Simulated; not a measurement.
# Nb3P3Ti3, r2SCAN: a self-consistent calculation at fixed positions

Program: an electronic-structure code (development build), plane waves with its own PAW datasets. The cell is a known structure type with other elements put in, at an estimated volume. It was generated, and needn't be a real material.

## Input

Lengths are in Å, energies in eV and positions fractional. Keys for the starting density, mixing and convergence are left out.

```yaml
crystal:
  lattice:
    - [6.533001, 0.0, 0.0]
    - [-3.2665, 5.657745, 0.0]
    - [0.0, 0.0, 3.358067]
  atoms:
    - { symbol: Nb, position: [0.2536, 0.0, 0.0] }
    - { symbol: Nb, position: [0.7464, 0.7464, 0.0] }
    - { symbol: Nb, position: [0.0, 0.2536, 0.0] }
    - { symbol: P, position: [0.3333, 0.6667, 0.0] }
    - { symbol: P, position: [0.6667, 0.3333, 0.0] }
    - { symbol: Ti, position: [0.5937, 0.0, 0.5] }
    - { symbol: Ti, position: [0.4063, 0.4063, 0.5] }
    - { symbol: Ti, position: [0.0, 0.5937, 0.5] }
    - { symbol: P, position: [0.0, 0.0, 0.5] }
kpoints:
  mp_grid: { grid: [3, 3, 5], shift: [0.0, 0.0, 0.5] }
magnetization:
  spin_polarized: false
scf:
  occupations: { method: fermi_dirac }
  lower_state_search: "off"
hamiltonian:
  pseudopotentials: { kind: paw }
  xc: r2scan
basis:
  ecutwfc: 500
```

## Result

- Free energy: -23488.8318 eV per cell, -2609.8702 eV per atom (its zero depends on the PAW datasets)
- Energy extrapolated to zero smearing: -23488.7111 eV per cell
- Valence electrons: 90
- k-points at the start of the run: 12
- Spin: not polarised

Electrons near each atom are the smooth valence density's integral over a sphere (radii in Å: Nb 1.40, P 1.39, Ti 1.40). The spheres may overlap, only waves up to 11 Å⁻¹ are summed, and the values aren't ionic charges.

| Atom | Electrons |
|---|---|
| Nb 1 | 12.00 |
| Nb 2 | 12.00 |
| Nb 3 | 12.00 |
| P 4 | 5.20 |
| P 5 | 5.20 |
| Ti 6 | 11.22 |
| Ti 7 | 11.22 |
| Ti 8 | 11.22 |
| P 9 | 5.91 |

Long-wave Fourier components of the smooth valence density, as its integral over the cell times exp(-iG·r), in electrons:

| h k l | d, Å | Re | Im |
|---|---|---|---|
| 0 1 0 | 5.658 | 3.45 | 0.00 |
| 1 0 0 | 5.658 | 3.45 | 0.00 |
| 1 -1 0 | 5.658 | 3.45 | 0.00 |
| 0 0 1 | 3.358 | 1.45 | 0.00 |
| 1 1 0 | 3.267 | -11.5 | 0.55 |
| 1 -2 0 | 3.267 | -11.5 | 0.55 |
| 2 -1 0 | 3.267 | -11.5 | -0.55 |
| 0 1 1 | 2.888 | 7.65 | 0.00 |
| 0 1 -1 | 2.888 | 7.65 | 0.00 |
| 1 0 1 | 2.888 | 7.65 | 0.00 |
| 1 0 -1 | 2.888 | 7.65 | 0.00 |
| 1 -1 1 | 2.888 | 7.65 | 0.00 |
| 1 -1 -1 | 2.888 | 7.65 | 0.00 |
| 0 2 0 | 2.829 | 5.89 | 0.00 |

This state isn't known to be the ground state.
